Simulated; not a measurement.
# Sb2Cd2Br2S4, a composed functional: a self-consistent calculation at fixed positions

Program: an electronic-structure code (development build), plane waves with its own PAW datasets. The cell matches entry 4001492 of the Crystallography Open Database, at 1.006 times its volume per atom.

## Input

Lengths are in Å, energies in eV and positions fractional. Keys for the starting density, mixing and convergence are left out.

```yaml
crystal:
  lattice:
    - [0.0, 3.939537, 0.0]
    - [6.483049, -1.969769, 0.0]
    - [0.187556, 0.0, -9.680167]
  atoms:
    - { symbol: Sb, position: [0.28673, 0.57346, 0.31185] }
    - { symbol: Sb, position: [0.71327, 0.42654, 0.68815] }
    - { symbol: Cd, position: [0.0, 0.0, 0.0] }
    - { symbol: Cd, position: [0.0, 0.0, 0.5] }
    - { symbol: Br, position: [0.36487, 0.72974, 0.92411] }
    - { symbol: Br, position: [0.63513, 0.27026, 0.07589] }
    - { symbol: S, position: [0.35424, 0.70848, 0.54971] }
    - { symbol: S, position: [0.64576, 0.29152, 0.45029] }
    - { symbol: S, position: [0.91539, 0.83078, 0.25877] }
    - { symbol: S, position: [0.08461, 0.16922, 0.74123] }
kpoints:
  mp_grid: { grid: [5, 3, 2], shift: [0.0, 0.0, 0.5] }
magnetization:
  spin_polarized: false
scf:
  occupations: { method: fermi_dirac }
  lower_state_search: "off"
hamiltonian:
  pseudopotentials: { kind: paw }
  xc: { exchange: { pbe: 0.13, slater: 0.87 }, correlation: pbe }
basis:
  ecutwfc: 420
```

## Result

- Free energy: -37569.7170 eV per cell, -3756.9717 eV per atom (its zero depends on the PAW datasets)
- Energy extrapolated to zero smearing: -37569.7168 eV per cell
- Valence electrons: 108
- k-points at the start of the run: 15
- Spin: not polarised

Electrons near each atom are the smooth valence density's integral over a sphere (radii in Å: Sb 1.40, Cd 1.40, Br 1.40, S 1.32). The spheres may overlap, only waves up to 11 Å⁻¹ are summed, and the values aren't ionic charges.

| Atom | Electrons |
|---|---|
| Sb 1 | 12.92 |
| Sb 2 | 12.92 |
| Cd 3 | 18.64 |
| Cd 4 | 18.67 |
| Br 5 | 6.00 |
| Br 6 | 6.00 |
| S 7 | 5.22 |
| S 8 | 5.22 |
| S 9 | 5.22 |
| S 10 | 5.22 |

Long-wave Fourier components of the smooth valence density, as its integral over the cell times exp(-iG·r), in electrons:

| h k l | d, Å | Re | Im |
|---|---|---|---|
| 0 0 1 | 9.680 | -10.3 | 0.00 |
| 0 1 0 | 6.482 | 13.7 | 0.00 |
| 0 1 1 | 5.435 | 19.6 | 0.00 |
| 0 1 -1 | 5.338 | -1.40 | 0.00 |
| 0 0 2 | 4.840 | 21.2 | 0.00 |
| 0 1 2 | 3.915 | 28.9 | 0.00 |
| 0 1 -2 | 3.843 | 48.1 | 0.00 |
| 1 0 0 | 3.769 | 22.3 | 0.00 |
| 1 -1 0 | 3.769 | 22.3 | 0.00 |
| 1 0 1 | 3.519 | -9.53 | 0.00 |
| 1 -1 -1 | 3.519 | -9.53 | 0.00 |
| 1 -1 1 | 3.506 | 11.2 | 0.00 |
| 1 0 -1 | 3.506 | 11.2 | 0.00 |
| 0 2 0 | 3.241 | 25.0 | 0.00 |

This state isn't known to be the ground state.
